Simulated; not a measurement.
# Pb2F6, r2SCANh: a self-consistent calculation at fixed positions

Program: an electronic-structure code (development build), plane waves with its own PAW datasets. The cell is a known structure type with other elements put in, then strained and with its atoms displaced. It was generated, and needn't be a real material.

## Input

Lengths are in Å, energies in eV and positions fractional. Keys for the starting density, mixing and convergence are left out.

```yaml
crystal:
  lattice:
    - [0.048201, 4.037796, 4.227542]
    - [4.258384, 0.04769, 4.228054]
    - [4.295444, 4.075368, 0.010629]
  atoms:
    - { symbol: Pb, position: [0.986805, 0.006774, 0.993301] }
    - { symbol: Pb, position: [0.498629, 0.516725, 0.480277] }
    - { symbol: F, position: [0.72659, 0.282029, 0.253401] }
    - { symbol: F, position: [0.248133, 0.75741, 0.257774] }
    - { symbol: F, position: [0.270665, 0.702222, 0.725259] }
    - { symbol: F, position: [0.737353, 0.265067, 0.740579] }
    - { symbol: F, position: [0.278873, 0.263806, 0.70283] }
    - { symbol: F, position: [0.748459, 0.702986, 0.266098] }
kpoints:
  mp_grid: { grid: [2, 2, 2], shift: [0, 0, 0] }
magnetization:
  spin_polarized: false
scf:
  occupations: { method: fermi_dirac }
hamiltonian:
  pseudopotentials: { kind: paw }
  xc: r2scanh
basis:
  ecutwfc: 500
```

## Result

The hybrid ran on the mesh above. Its free energy and density were then corrected to a 4×4×4 mesh, by adding the change that an r2SCAN run showed between the two meshes.

- Free energy: -28694.6812 eV per cell, -3586.8352 eV per atom (its zero depends on the PAW datasets)
- Valence electrons: 70
- k-points at the start of the run: 8
- Spin: not polarised

Electrons near each atom are the smooth valence density's integral over a sphere (radii in Å: Pb 1.40, F 0.96). The spheres may overlap, only waves up to 11 Å⁻¹ are summed, and the values aren't ionic charges.

| Atom | Electrons |
|---|---|
| Pb 1 | 12.09 |
| Pb 2 | 13.22 |
| F 3 | 6.81 |
| F 4 | 6.87 |
| F 5 | 6.86 |
| F 6 | 6.86 |
| F 7 | 6.79 |
| F 8 | 6.87 |

Long-wave Fourier components of the smooth valence density, as its integral over the cell times exp(-iG·r), in electrons:

| h k l | d, Å | Re | Im |
|---|---|---|---|
| 1 1 1 | 4.852 | -4.38 | 0.10 |
| 0 0 1 | 4.835 | -4.16 | -1.12 |
| 0 1 0 | 4.777 | -5.76 | 0.20 |
| 1 0 0 | 4.777 | -3.31 | 0.80 |
| 0 1 1 | 4.252 | 32.4 | 0.54 |
| 1 1 0 | 4.223 | 32.2 | -0.30 |
| 1 0 1 | 4.032 | 31.0 | 2.82 |
| 1 2 1 | 3.000 | 5.70 | -5.31 |
| 1 0 -1 | 2.992 | 4.69 | 2.46 |
| 1 1 2 | 2.956 | 3.97 | 2.49 |
| 2 1 1 | 2.920 | 3.61 | 2.31 |
| 0 1 -1 | 2.913 | 4.11 | -1.67 |
| 1 -1 0 | 2.896 | 4.12 | -1.20 |
| 1 2 2 | 2.567 | 3.33 | 1.33 |

This state isn't known to be the ground state.
